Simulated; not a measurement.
# Sn2S2Ni3, r2SCAN +U: a self-consistent calculation at fixed positions

Program: an electronic-structure code (development build), plane waves with its own PAW datasets. The cell matches entry 1524229 of the Crystallography Open Database, at 0.970 times its volume per atom.

## Input

Lengths are in Å, energies in eV and positions fractional. Keys for the starting density, mixing and convergence are left out.

```yaml
crystal:
  lattice:
    - [5.34918207, 0.0, 0.0]
    - [2.61942636, 4.66394432, 0.0]
    - [2.61942636, 1.53311874, 4.40476042]
  atoms:
    - { symbol: Sn, position: [0.5, 0.5, 0.5] }
    - { symbol: S, position: [0.215, 0.215, 0.215] }
    - { symbol: S, position: [0.785, 0.785, 0.785] }
    - { symbol: Sn, position: [0.0, 0.0, 0.0] }
    - { symbol: Ni, position: [0.0, 0.5, 0.5], spin: 2.0 }
    - { symbol: Ni, position: [0.5, 0.0, 0.5], spin: 2.0 }
    - { symbol: Ni, position: [0.5, 0.5, 0.0], spin: 2.0 }
kpoints:
  mp_grid: { grid: [4, 4, 4], shift: [0.0, 0.0, 0.0] }
magnetization:
  spin_polarized: true
scf:
  occupations: { method: fermi_dirac }
hamiltonian:
  pseudopotentials: { kind: paw }
  xc: r2scan
  hubbard:
    projectors: all-electron-ortho-atomic
    sites: [{ species: Ni, l: d, u_eff: 6.09 }]
basis:
  ecutwfc: 500
```

## Result

- Free energy: -31420.3665 eV per cell, -4488.6238 eV per atom (its zero depends on the PAW datasets)
- Energy extrapolated to zero smearing: -31420.3566 eV per cell
- Valence electrons: 94
- k-points at the start of the run: 13
- Spin: collinear
- Total spin moment of the cell: about 1.6 μB

Electrons near each atom are the smooth valence density's integral over a sphere (radii in Å: Sn 1.40, S 1.32, Ni 1.38). The spheres may overlap, only waves up to 11 Å⁻¹ are summed, and the values aren't ionic charges. The spin moments are the program's own, from other spheres that don't overlap.

| Atom | Electrons | Spin moment, μB |
|---|---|---|
| Sn 1 | 12.25 | 0.01 |
| S 2 | 5.61 | -0.10 |
| S 3 | 5.61 | -0.10 |
| Sn 4 | 12.32 | -0.10 |
| Ni 5 | 18.08 | 0.70 |
| Ni 6 | 18.08 | 0.70 |
| Ni 7 | 18.08 | 0.70 |

Long-wave Fourier components of the smooth valence density, as its integral over the cell times exp(-iG·r), in electrons:

| h k l | d, Å | Re | Im |
|---|---|---|---|
| 0 0 1 | 4.405 | -13.9 | 0.00 |
| 0 1 0 | 4.405 | -13.9 | 0.00 |
| 1 0 0 | 4.405 | -13.9 | 0.00 |
| 1 1 1 | 4.345 | 42.0 | 0.00 |
| 0 1 1 | 3.801 | -2.18 | 0.00 |
| 1 0 1 | 3.801 | -2.18 | 0.00 |
| 1 1 0 | 3.801 | -2.18 | 0.00 |
| 0 1 -1 | 2.702 | 6.07 | 0.00 |
| 1 0 -1 | 2.702 | 6.07 | 0.00 |
| 1 -1 0 | 2.702 | 6.07 | 0.00 |
| 1 1 2 | 2.674 | 4.32 | 0.00 |
| 1 2 1 | 2.674 | 4.32 | 0.00 |
| 2 1 1 | 2.674 | 4.32 | 0.00 |
| 1 1 -1 | 2.303 | 35.7 | 0.00 |

This state isn't known to be the ground state.
